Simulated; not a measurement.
# Br2F6Rb2Sb2SnSe2, a composed functional: a self-consistent calculation at fixed positions

Program: an electronic-structure code (development build), plane waves with its own PAW datasets. The cell is a stack of two films. It was generated, and needn't be a real material.

## Input

Lengths are in Å, energies in eV and positions fractional. Keys for the starting density, mixing and convergence are left out.

```yaml
crystal:
  lattice:
    - [8.431214, 0.121616, -0.204535]
    - [-1.010014, -4.127771, -0.058652]
    - [-0.287789, 0.230273, 11.434499]
  atoms:
    - { symbol: Br, position: [0.626131, 0.867909, 0.562131] }
    - { symbol: Br, position: [0.698029, 0.279464, 0.162507] }
    - { symbol: F, position: [0.023085, 0.980623, 0.314279] }
    - { symbol: F, position: [0.317329, 0.128074, 0.423671] }
    - { symbol: Rb, position: [0.923184, 0.512488, 0.490945] }
    - { symbol: Rb, position: [0.378198, 0.629549, 0.230253] }
    - { symbol: Sb, position: [0.009346, 0.052883, 0.137284] }
    - { symbol: Sb, position: [0.330456, 0.119969, 0.607097] }
    - { symbol: F, position: [0.208828, 0.058281, 0.073528] }
    - { symbol: F, position: [0.132328, 0.118235, 0.650537] }
    - { symbol: F, position: [0.031981, 0.473112, 0.175589] }
    - { symbol: F, position: [0.2725, 0.644485, 0.556979] }
    - { symbol: Sn, position: [0.781904, 0.635926, 0.771354] }
    - { symbol: Se, position: [0.884339, 0.089948, 0.909135] }
    - { symbol: Se, position: [0.462707, 0.435446, 0.880677] }
kpoints:
  mp_grid: { grid: [3, 5, 2], shift: [0.0, 0.5, 0.5] }
magnetization:
  spin_polarized: false
scf:
  occupations: { method: fermi_dirac, width: 0.0108 }
  lower_state_search: "off"
hamiltonian:
  pseudopotentials: { kind: paw }
  xc: { exchange: { rpbe: 0.54, b88: 0.46 }, correlation: pbe }
basis:
  ecutwfc: 420
```

## Result

- Free energy: -46992.9323 eV per cell, -3132.8622 eV per atom (its zero depends on the PAW datasets)
- Energy extrapolated to zero smearing: -46992.9272 eV per cell
- Valence electrons: 150
- k-points at the start of the run: 15
- Spin: not polarised

Electrons near each atom are the smooth valence density's integral over a sphere (radii in Å: Br 1.40, F 0.96, Rb 1.40, Sb 1.40, Sn 1.40, Se 1.40). The spheres may overlap, only waves up to 11 Å⁻¹ are summed, and the values aren't ionic charges.

| Atom | Electrons |
|---|---|
| Br 1 | 6.10 |
| Br 2 | 6.06 |
| F 3 | 6.70 |
| F 4 | 6.68 |
| Rb 5 | 7.47 |
| Rb 6 | 7.46 |
| Sb 7 | 13.76 |
| Sb 8 | 13.51 |
| F 9 | 6.77 |
| F 10 | 6.83 |
| F 11 | 6.84 |
| F 12 | 6.74 |
| Sn 13 | 12.13 |
| Se 14 | 15.03 |
| Se 15 | 14.65 |

Long-wave Fourier components of the smooth valence density, as its integral over the cell times exp(-iG·r), in electrons:

| h k l | d, Å | Re | Im |
|---|---|---|---|
| 0 0 1 | 11.417 | 4.39 | 7.54 |
| 1 0 0 | 8.150 | 16.8 | -11.8 |
| 1 0 -1 | 6.823 | 22.1 | 37.7 |
| 1 0 1 | 6.459 | -0.63 | 0.93 |
| 0 0 2 | 5.708 | 0.35 | -14.6 |
| 1 0 -2 | 4.808 | 17.5 | 0.51 |
| 1 0 2 | 4.554 | -26.0 | -21.1 |
| 1 -1 0 | 4.112 | 34.8 | -6.79 |
| 0 1 0 | 4.110 | 14.0 | -18.0 |
| 2 0 0 | 4.075 | 4.14 | 26.4 |
| 0 1 -1 | 3.919 | -0.07 | -2.75 |
| 2 0 -1 | 3.910 | 33.7 | 18.8 |
| 1 -1 1 | 3.883 | 23.9 | 28.4 |
| 1 -1 -1 | 3.854 | 9.01 | 0.31 |

This state isn't known to be the ground state.
